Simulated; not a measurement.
# Sb4Ce4Te4, PBE: a self-consistent calculation at fixed positions

Program: an electronic-structure code (development build), plane waves with its own PAW datasets. The cell is strained, with displaced atoms. It was generated, and needn't be a real material.

## Input

Lengths are in Å, energies in eV and positions fractional. Keys for the starting density, mixing and convergence are left out.

```yaml
crystal:
  lattice:
    - [19.306968, 0.055751, 0.032822]
    - [0.012743, 4.409301, 0.015765]
    - [0.007526, 0.015816, 4.442074]
  atoms:
    - { symbol: Sb, position: [0.502163, 0.737307, 0.319296] }
    - { symbol: Sb, position: [0.012274, 0.225871, 0.73568] }
    - { symbol: Sb, position: [0.002234, 0.754764, 0.276147] }
    - { symbol: Sb, position: [0.498345, 0.236785, 0.810237] }
    - { symbol: Ce, position: [0.36101, 0.273535, 0.282816] }
    - { symbol: Ce, position: [0.132408, 0.748287, 0.762833] }
    - { symbol: Ce, position: [0.865645, 0.209022, 0.211964] }
    - { symbol: Ce, position: [0.645166, 0.751779, 0.750136] }
    - { symbol: Te, position: [0.194549, 0.268156, 0.272407] }
    - { symbol: Te, position: [0.305821, 0.728079, 0.787012] }
    - { symbol: Te, position: [0.675722, 0.1979, 0.238338] }
    - { symbol: Te, position: [0.816628, 0.753028, 0.696719] }
kpoints:
  mp_grid: { grid: [1, 4, 4], shift: [0.0, 0.0, 0.0] }
magnetization:
  spin_polarized: false
scf:
  occupations: { method: cold, width: 0.0261 }
  lower_state_search: "off"
hamiltonian:
  pseudopotentials: { kind: paw }
  xc: pbe
basis:
  ecutwfc: 420
```

## Result

- Free energy: -80172.4991 eV per cell, -6681.0416 eV per atom (its zero depends on the PAW datasets)
- Energy extrapolated to zero smearing: -80172.4975 eV per cell
- Valence electrons: 172
- k-points at the start of the run: 10
- Spin: not polarised

Electrons near each atom are the smooth valence density's integral over a sphere (radii in Å: Sb 1.40, Ce 1.40, Te 1.40). The spheres may overlap, only waves up to 11 Å⁻¹ are summed, and the values aren't ionic charges.

| Atom | Electrons |
|---|---|
| Sb 1 | 13.05 |
| Sb 2 | 13.12 |
| Sb 3 | 13.11 |
| Sb 4 | 13.05 |
| Ce 5 | 9.24 |
| Ce 6 | 9.27 |
| Ce 7 | 9.24 |
| Ce 8 | 9.28 |
| Te 9 | 14.15 |
| Te 10 | 14.16 |
| Te 11 | 14.21 |
| Te 12 | 14.19 |

Long-wave Fourier components of the smooth valence density, as the integral over the cell of the density times exp(-iG·r), in electrons:

| h k l | d, Å | Re | Im |
|---|---|---|---|
| 1 0 0 | 19.307 | 0.21 | -2.07 |
| 2 0 0 | 9.653 | 7.29 | -3.38 |
| 3 0 0 | 6.436 | 1.77 | 2.57 |
| 4 0 0 | 4.827 | 16.4 | -4.19 |
| 0 0 1 | 4.442 | -4.71 | -0.10 |
| 0 1 0 | 4.409 | 4.02 | 1.12 |
| 1 0 1 | 4.332 | -2.83 | 0.19 |
| 1 0 -1 | 4.326 | -3.88 | -4.00 |
| 1 1 0 | 4.304 | -0.23 | 11.2 |
| 1 -1 0 | 4.293 | 4.72 | 6.32 |
| 2 0 1 | 4.040 | -7.29 | -1.07 |
| 2 0 -1 | 4.030 | 3.25 | -0.23 |
| 2 1 0 | 4.019 | -5.32 | -3.86 |
| 2 -1 0 | 4.002 | 8.94 | -1.24 |

This state isn't known to be the ground state. Spin polarisation was switched off, and a magnetic state may lie much lower.
